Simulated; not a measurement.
# Mo2K4O8, PBE: a self-consistent calculation at fixed positions

Program: an electronic-structure code (development build), plane waves with its own PAW datasets. The cell matches entry 1527397 of the Crystallography Open Database, at 0.972 times its volume per atom.

## Input

Lengths are in Å, energies in eV and positions fractional. Keys for the starting density, mixing and convergence are left out.

```yaml
crystal:
  lattice:
    - [0.0, 6.023983, 0.0]
    - [6.116111, -3.011991, 0.0]
    - [3.242965, 0.0, -6.726365]
  atoms:
    - { symbol: Mo, position: [0.17558, 0.35116, 0.77329] }
    - { symbol: Mo, position: [0.82442, 0.64884, 0.22671] }
    - { symbol: K, position: [0.8453, 0.6906, 0.745] }
    - { symbol: K, position: [0.1547, 0.3094, 0.255] }
    - { symbol: K, position: [0.5094, 0.0188, 0.7648] }
    - { symbol: K, position: [0.4906, 0.9812, 0.2352] }
    - { symbol: O, position: [0.3333, 0.6666, 0.6176] }
    - { symbol: O, position: [0.6667, 0.3334, 0.3824] }
    - { symbol: O, position: [0.0878, 0.1756, 0.6382] }
    - { symbol: O, position: [0.9122, 0.8244, 0.3618] }
    - { symbol: O, position: [0.3764, 0.286, 0.9215] }
    - { symbol: O, position: [0.0904, 0.714, 0.0785] }
    - { symbol: O, position: [0.6236, 0.714, 0.0785] }
    - { symbol: O, position: [0.9096, 0.286, 0.9215] }
kpoints:
  mp_grid: { grid: [4, 3, 3], shift: [0.0, 0.5, 0.5] }
magnetization:
  spin_polarized: false
scf:
  occupations: { method: fermi_dirac }
  lower_state_search: "off"
hamiltonian:
  pseudopotentials: { kind: paw }
  xc: pbe
basis:
  ecutwfc: 420
```

## Result

- Free energy: -20612.5132 eV per cell, -1472.3224 eV per atom (its zero depends on the PAW datasets)
- Energy extrapolated to zero smearing: -20612.5132 eV per cell
- Valence electrons: 112
- k-points at the start of the run: 19
- Spin: not polarised

Electrons near each atom are the smooth valence density's integral over a sphere (radii in Å: Mo 1.40, K 1.40, O 0.95). The spheres may overlap, only waves up to 11 Å⁻¹ are summed, and the values aren't ionic charges.

| Atom | Electrons |
|---|---|
| Mo 1 | 14.80 |
| Mo 2 | 14.80 |
| K 3 | 7.87 |
| K 4 | 7.87 |
| K 5 | 7.85 |
| K 6 | 7.85 |
| O 7 | 5.73 |
| O 8 | 5.73 |
| O 9 | 5.74 |
| O 10 | 5.74 |
| O 11 | 5.78 |
| O 12 | 5.78 |
| O 13 | 5.78 |
| O 14 | 5.78 |

Long-wave Fourier components of the smooth valence density, as its integral over the cell times exp(-iG·r), in electrons:

| h k l | d, Å | Re | Im |
|---|---|---|---|
| 0 0 1 | 6.726 | 8.78 | 0.00 |
| 0 1 1 | 5.625 | 13.5 | 0.00 |
| 0 1 0 | 5.509 | -9.72 | 0.00 |
| 1 0 0 | 5.286 | 9.08 | 0.00 |
| 1 -1 0 | 5.286 | 9.08 | 0.00 |
| 1 0 1 | 4.654 | 17.0 | 0.00 |
| 1 -1 -1 | 4.654 | 17.0 | 0.00 |
| 1 0 -1 | 3.790 | -17.1 | 0.00 |
| 1 -1 1 | 3.790 | -17.1 | 0.00 |
| 0 1 2 | 3.664 | 20.5 | 0.00 |
| 0 1 -1 | 3.569 | -18.1 | 0.00 |
| 0 0 2 | 3.363 | -28.0 | 0.00 |
| 1 1 1 | 3.359 | -10.8 | 0.00 |
| 1 -2 -1 | 3.359 | -10.8 | 0.00 |

This state isn't known to be the ground state.
